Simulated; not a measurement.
# BTmRh3Gd2H4, PBE: a self-consistent calculation at fixed positions

Program: an electronic-structure code (development build), plane waves with its own PAW datasets. The cell is a stack of two films. It was generated, and needn't be a real material.

## Input

Lengths are in Å, energies in eV and positions fractional. Keys for the starting density, mixing and convergence are left out.

```yaml
crystal:
  lattice:
    - [4.068749, -0.036142, 0.013854]
    - [-0.036142, 3.940625, 0.027058]
    - [0.034843, 0.068053, 10.126999]
  atoms:
    - { symbol: B, position: [0.090614, 0.661281, 0.370405] }
    - { symbol: Tm, position: [0.599925, 0.241218, 0.146364], spin: 2.0 }
    - { symbol: Rh, position: [0.552186, 0.7668, 0.346724], spin: 1.0 }
    - { symbol: Rh, position: [0.105874, 0.113962, 0.339154], spin: 1.0 }
    - { symbol: Rh, position: [0.130841, 0.690002, 0.086156], spin: 1.0 }
    - { symbol: Gd, position: [0.171282, 0.844066, 0.561096], spin: 7.0 }
    - { symbol: Gd, position: [0.695424, 0.357964, 0.799839], spin: 7.0 }
    - { symbol: H, position: [0.626278, 0.835695, 0.686734] }
    - { symbol: H, position: [0.100777, 0.350389, 0.93664] }
    - { symbol: H, position: [0.171289, 0.347823, 0.687942] }
    - { symbol: H, position: [0.654422, 0.87859, 0.93018] }
kpoints:
  mp_grid: { grid: [5, 5, 2], shift: [0.5, 0.0, 0.0] }
magnetization:
  spin_polarized: true
scf:
  occupations: { method: methfessel_paxton, width: 0.2587 }
hamiltonian:
  pseudopotentials: { kind: paw }
  xc: pbe
basis:
  ecutwfc: 420
```

## Result

- Free energy: -51003.9737 eV per cell, -4636.7249 eV per atom (its zero depends on the PAW datasets)
- Energy extrapolated to zero smearing: -51003.9760 eV per cell
- Valence electrons: 117
- k-points at the start of the run: 26
- Spin: collinear
- Total spin moment of the cell: about 16.1 μB

Electrons near each atom are the smooth valence density's integral over a sphere (radii in Å: B 1.15, Tm 1.40, Rh 1.40, Gd 1.40, H 0.66). The spheres may overlap, only waves up to 11 Å⁻¹ are summed, and the values aren't ionic charges. The spin moments are the program's own, from other spheres that don't overlap.

| Atom | Electrons | Spin moment, μB |
|---|---|---|
| B 1 | 3.79 | 0.00 |
| Tm 2 | 20.99 | 1.55 |
| Rh 3 | 16.82 | 0.04 |
| Rh 4 | 17.02 | 0.04 |
| Rh 5 | 16.09 | 0.12 |
| Gd 6 | 16.11 | 6.65 |
| Gd 7 | 15.67 | 6.75 |
| H 8 | 0.68 | 0.00 |
| H 9 | 0.62 | 0.00 |
| H 10 | 0.68 | 0.00 |
| H 11 | 0.60 | 0.00 |

Long-wave Fourier components of the smooth valence density, as its integral over the cell times exp(-iG·r), in electrons:

| h k l | d, Å | Re | Im |
|---|---|---|---|
| 0 0 1 | 10.126 | -2.01 | -30.1 |
| 0 0 2 | 5.063 | -11.1 | -4.39 |
| 1 0 0 | 4.068 | -4.43 | -3.09 |
| 0 1 0 | 3.940 | 5.53 | 0.82 |
| 1 0 1 | 3.784 | -14.7 | 20.2 |
| 1 0 -1 | 3.766 | 0.17 | 9.31 |
| 0 1 1 | 3.689 | -15.4 | -28.2 |
| 0 1 -1 | 3.655 | -18.4 | -5.44 |
| 0 0 3 | 3.375 | -4.11 | -18.8 |
| 1 0 2 | 3.182 | 6.56 | -20.1 |
| 1 0 -2 | 3.160 | 21.2 | -19.2 |
| 0 1 2 | 3.130 | 3.44 | 24.3 |
| 0 1 -2 | 3.089 | 3.94 | 18.6 |
| 1 -1 0 | 2.856 | -17.2 | -20.2 |

This state isn't known to be the ground state. An open f shell has many self-consistent states, and a run often ends in a higher one.
